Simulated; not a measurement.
# RhLa2In8, PBE: a self-consistent calculation at fixed positions

Program: an electronic-structure code (development build), plane waves with its own PAW datasets. The cell is strained, with displaced atoms. It was generated, and needn't be a real material.

## Input

Lengths are in Å, energies in eV and positions fractional. Keys for the starting density, mixing and convergence are left out.

```yaml
crystal:
  lattice:
    - [4.532413, -0.064699, -0.021063]
    - [-0.064699, 4.776349, -0.024473]
    - [-0.055343, -0.064303, 12.230604]
  atoms:
    - { symbol: Rh, position: [0.971337, 0.993298, 0.012908] }
    - { symbol: La, position: [0.019479, 0.974032, 0.315301] }
    - { symbol: La, position: [0.003239, 0.001327, 0.689229] }
    - { symbol: In, position: [0.477841, 0.979656, 0.500709] }
    - { symbol: In, position: [0.0439, 0.49177, 0.498709] }
    - { symbol: In, position: [0.489829, 0.98649, 0.116929] }
    - { symbol: In, position: [0.020767, 0.483276, 0.119172] }
    - { symbol: In, position: [0.491259, 0.015786, 0.882858] }
    - { symbol: In, position: [0.003233, 0.509734, 0.882742] }
    - { symbol: In, position: [0.508101, 0.492608, 0.311799] }
    - { symbol: In, position: [0.487244, 0.501703, 0.704922] }
kpoints:
  mp_grid: { grid: [4, 4, 2], shift: [0.5, 0.5, 0.5] }
magnetization:
  spin_polarized: false
scf:
  occupations: { method: fermi_dirac }
  lower_state_search: "off"
hamiltonian:
  pseudopotentials: { kind: paw }
  xc: pbe
basis:
  ecutwfc: 420
```

## Result

- Free energy: -63690.2729 eV per cell, -5790.0248 eV per atom (its zero depends on the PAW datasets)
- Energy extrapolated to zero smearing: -63690.1967 eV per cell
- Valence electrons: 143
- k-points at the start of the run: 16
- Spin: not polarised

Electrons near each atom are the smooth valence density's integral over a sphere (radii in Å: Rh 1.40, La 1.40, In 1.40). The spheres may overlap, only waves up to 11 Å⁻¹ are summed, and the values aren't ionic charges.

| Atom | Electrons |
|---|---|
| Rh 1 | 16.40 |
| La 2 | 8.33 |
| La 3 | 8.31 |
| In 4 | 11.53 |
| In 5 | 11.51 |
| In 6 | 11.62 |
| In 7 | 11.54 |
| In 8 | 11.55 |
| In 9 | 11.50 |
| In 10 | 11.50 |
| In 11 | 11.50 |

Long-wave Fourier components of the smooth valence density, as its integral over the cell times exp(-iG·r), in electrons:

| h k l | d, Å | Re | Im |
|---|---|---|---|
| 0 0 1 | 12.230 | 12.3 | -0.95 |
| 0 0 2 | 6.115 | 12.2 | -0.22 |
| 0 1 0 | 4.775 | 7.81 | 1.52 |
| 1 0 0 | 4.531 | 6.94 | -5.54 |
| 0 1 -1 | 4.464 | 14.5 | 0.28 |
| 0 1 1 | 4.432 | 15.9 | -1.98 |
| 1 0 -1 | 4.262 | 14.8 | 6.33 |
| 1 0 1 | 4.236 | 14.8 | 3.41 |
| 0 0 3 | 4.077 | -1.64 | -6.08 |
| 0 1 -2 | 3.783 | 19.1 | 4.41 |
| 0 1 2 | 3.744 | 18.8 | -2.78 |
| 1 0 -2 | 3.657 | 18.7 | 2.19 |
| 1 0 2 | 3.624 | 16.8 | -3.75 |
| 1 -1 0 | 3.333 | -11.6 | 3.20 |

This state isn't known to be the ground state.
